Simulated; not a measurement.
# ThC, PBE: a self-consistent calculation at fixed positions

Program: an electronic-structure code (development build), plane waves with its own PAW datasets. The cell is disordered. It was generated, and needn't be a real material.

## Input

Lengths are in Å, energies in eV and positions fractional. Keys for the starting density, mixing and convergence are left out.

```yaml
crystal:
  lattice:
    - [3.87935, 0.902283, -0.526264]
    - [-0.028412, 3.626054, 0.340472]
    - [-0.035066, 0.521049, 3.672575]
  atoms:
    - { symbol: Th, position: [0.200299, 0.0042, 0.116872] }
    - { symbol: C, position: [0.578106, 0.501398, 0.772113] }
kpoints:
  mp_grid: { grid: [5, 5, 5], shift: [0.5, 0.0, 0.5] }
magnetization:
  spin_polarized: false
scf:
  occupations: { method: fermi_dirac }
  lower_state_search: "off"
hamiltonian:
  pseudopotentials: { kind: paw }
  xc: pbe
basis:
  ecutwfc: 420
```

## Result

- Free energy: -13483.0928 eV per cell, -6741.5464 eV per atom (its zero depends on the PAW datasets)
- Energy extrapolated to zero smearing: -13483.0841 eV per cell
- Valence electrons: 16
- k-points at the start of the run: 63
- Spin: not polarised

Electrons near each atom are the smooth valence density's integral over a sphere (radii in Å: Th 1.40, C 1.06). The spheres may overlap, only waves up to 11 Å⁻¹ are summed, and the values aren't ionic charges.

| Atom | Electrons |
|---|---|
| Th 1 | 8.44 |
| C 2 | 3.38 |

Long-wave Fourier components of the smooth valence density, as the integral over the cell of the density times exp(-iG·r), in electrons:

| h k l | d, Å | Re | Im |
|---|---|---|---|
| 1 0 0 | 3.881 | -0.99 | -4.07 |
| 0 0 1 | 3.560 | 4.22 | -0.55 |
| 0 1 0 | 3.442 | 2.03 | -0.12 |
| 1 1 0 | 2.944 | 3.12 | -4.63 |
| 0 1 1 | 2.879 | 2.16 | -4.66 |
| 1 0 -1 | 2.865 | 3.77 | 0.36 |
| 1 0 1 | 2.434 | -1.90 | -3.45 |
| 1 1 1 | 2.389 | 0.03 | -0.67 |
| 1 -1 0 | 2.317 | 1.89 | -2.58 |
| 1 -1 -1 | 2.242 | 1.16 | -2.11 |
| 0 1 -1 | 2.203 | 1.14 | 2.31 |
| 1 1 -1 | 2.165 | 0.95 | -1.96 |
| 2 0 0 | 1.940 | -0.29 | -1.28 |
| 2 1 0 | 1.893 | -1.18 | 0.26 |

This state isn't known to be the ground state.
